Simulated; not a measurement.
# Ag2P2Y2, r2SCAN: a self-consistent calculation at fixed positions

Program: an electronic-structure code (development build), plane waves with its own PAW datasets. The cell is a known structure type with other elements put in, at an estimated volume. It was generated, and needn't be a real material.

## Input

Lengths are in Å, energies in eV and positions fractional. Keys for the starting density, mixing and convergence are left out.

```yaml
crystal:
  lattice:
    - [2.134413, 3.69691, 0.0]
    - [-2.134413, 3.69691, 0.0]
    - [0.0, 0.0, 7.825695]
  atoms:
    - { symbol: Ag, position: [0.3333, 0.3334, 0.75] }
    - { symbol: Ag, position: [0.6666, 0.6667, 0.25] }
    - { symbol: P, position: [0.3333, 0.3334, 0.25] }
    - { symbol: P, position: [0.6666, 0.6667, 0.75] }
    - { symbol: "Y", position: [0.0, 0.0, 0.0] }
    - { symbol: "Y", position: [0.0, 0.0, 0.5] }
kpoints:
  mp_grid: { grid: [5, 5, 3], shift: [0.0, 0.0, 0.5] }
magnetization:
  spin_polarized: false
scf:
  occupations: { method: fermi_dirac, width: 0.0566 }
  lower_state_search: "off"
hamiltonian:
  pseudopotentials: { kind: paw }
  xc: r2scan
basis:
  ecutwfc: 500
```

## Result

- Free energy: -24450.4883 eV per cell, -4075.0814 eV per atom (its zero depends on the PAW datasets)
- Energy extrapolated to zero smearing: -24450.4653 eV per cell
- Valence electrons: 70
- k-points at the start of the run: 18
- Spin: not polarised

Electrons near each atom are the smooth valence density's integral over a sphere (radii in Å: Ag 1.40, P 1.39, Y 1.40). The spheres may overlap, only waves up to 11 Å⁻¹ are summed, and the values aren't ionic charges.

| Atom | Electrons |
|---|---|
| Ag 1 | 18.37 |
| Ag 2 | 18.37 |
| P 3 | 4.66 |
| P 4 | 4.66 |
| Y 5 | 8.78 |
| Y 6 | 8.78 |

Long-wave Fourier components of the smooth valence density, as its integral over the cell times exp(-iG·r), in electrons:

| h k l | d, Å | Re | Im |
|---|---|---|---|
| 0 0 2 | 3.913 | -21.5 | 0.00 |
| 0 1 0 | 3.697 | -4.19 | 0.01 |
| 1 0 0 | 3.697 | -4.19 | -0.01 |
| 1 1 0 | 3.697 | -4.18 | 0.00 |
| 0 1 1 | 3.343 | 19.6 | -0.01 |
| 0 1 -1 | 3.343 | -19.6 | 0.01 |
| 1 0 1 | 3.343 | 19.6 | 0.01 |
| 1 0 -1 | 3.343 | -19.6 | -0.01 |
| 1 1 1 | 3.343 | -19.6 | 0.00 |
| 1 1 -1 | 3.343 | 19.6 | 0.00 |
| 0 1 2 | 2.687 | 21.9 | 0.00 |
| 0 1 -2 | 2.687 | 21.9 | 0.00 |
| 1 0 2 | 2.687 | 21.9 | 0.00 |
| 1 0 -2 | 2.687 | 21.9 | 0.00 |

This state isn't known to be the ground state.
